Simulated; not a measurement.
# Al7As8, PBE: a self-consistent calculation at fixed positions

Program: an electronic-structure code (development build), plane waves with its own PAW datasets. The cell is a crystal's, with a point defect. It was generated, and needn't be a real material.

## Input

Lengths are in Å, energies in eV and positions fractional. Keys for the starting density, mixing and convergence are left out.

```yaml
crystal:
  lattice:
    - [0.0, 5.68412739, 5.68412739]
    - [5.68412739, 0.0, 5.68412739]
    - [5.68412739, 5.68412739, 0.0]
  atoms:
    - { symbol: Al, position: [0.0, 0.0, 0.5] }
    - { symbol: Al, position: [0.0, 0.5, 0.0] }
    - { symbol: Al, position: [0.0, 0.5, 0.5] }
    - { symbol: Al, position: [0.5, 0.0, 0.0] }
    - { symbol: Al, position: [0.5, 0.0, 0.5] }
    - { symbol: Al, position: [0.5, 0.5, 0.0] }
    - { symbol: Al, position: [0.5, 0.5, 0.5] }
    - { symbol: As, position: [0.125, 0.125, 0.125], spin: 0.5 }
    - { symbol: As, position: [0.125, 0.125, 0.625], spin: 0.5 }
    - { symbol: As, position: [0.125, 0.625, 0.125], spin: 0.5 }
    - { symbol: As, position: [0.125, 0.625, 0.625] }
    - { symbol: As, position: [0.625, 0.125, 0.125], spin: 0.5 }
    - { symbol: As, position: [0.625, 0.125, 0.625] }
    - { symbol: As, position: [0.625, 0.625, 0.125] }
    - { symbol: As, position: [0.625, 0.625, 0.625] }
kpoints:
  mp_grid: { grid: [3, 3, 3], shift: [0.0, 0.0, 0.0] }
magnetization:
  spin_polarized: true
scf:
  occupations: { method: fermi_dirac }
hamiltonian:
  pseudopotentials: { kind: paw }
  xc: pbe
basis:
  ecutwfc: 420
total_charge: -1
```

## Result

- Free energy: -42609.8017 eV per cell, -2840.6534 eV per atom (its zero depends on the PAW datasets)
- Energy extrapolated to zero smearing: -42609.7050 eV per cell
- Valence electrons: 142
- k-points at the start of the run: 4
- Spin: collinear, with every site's spin moment under 0.01 μB

Electrons near each atom are the smooth valence density's integral over a sphere (radii in Å: Al 1.40, As 1.40). The spheres may overlap, only waves up to 11 Å⁻¹ are summed, and the values aren't ionic charges.

| Atom | Electrons |
|---|---|
| Al 1 | 2.23 |
| Al 2 | 2.23 |
| Al 3 | 2.23 |
| Al 4 | 2.23 |
| Al 5 | 2.23 |
| Al 6 | 2.23 |
| Al 7 | 2.22 |
| As 8 | 14.14 |
| As 9 | 14.14 |
| As 10 | 14.14 |
| As 11 | 14.35 |
| As 12 | 14.14 |
| As 13 | 14.35 |
| As 14 | 14.35 |
| As 15 | 14.35 |

Long-wave Fourier components of the smooth valence density, as its integral over the cell times exp(-iG·r), in electrons:

| h k l | d, Å | Re | Im |
|---|---|---|---|
| 1 1 1 | 6.564 | -1.97 | 0.09 |
| 0 1 0 | 6.564 | -1.97 | -0.09 |
| 1 0 0 | 6.564 | -1.97 | -0.09 |
| 0 0 1 | 6.564 | -1.97 | -0.09 |
| 0 1 1 | 5.684 | -1.84 | 0.00 |
| 1 0 1 | 5.684 | -1.84 | 0.00 |
| 1 1 0 | 5.684 | -1.84 | 0.00 |
| 1 1 2 | 4.019 | -1.04 | 0.00 |
| 1 2 1 | 4.019 | -1.04 | 0.00 |
| 1 -1 0 | 4.019 | -1.04 | 0.00 |
| 2 1 1 | 4.019 | -1.04 | 0.00 |
| 0 1 -1 | 4.019 | -1.04 | 0.00 |
| 1 0 -1 | 4.019 | -1.04 | 0.00 |
| 0 1 2 | 3.428 | -0.70 | 0.11 |

This state isn't known to be the ground state.
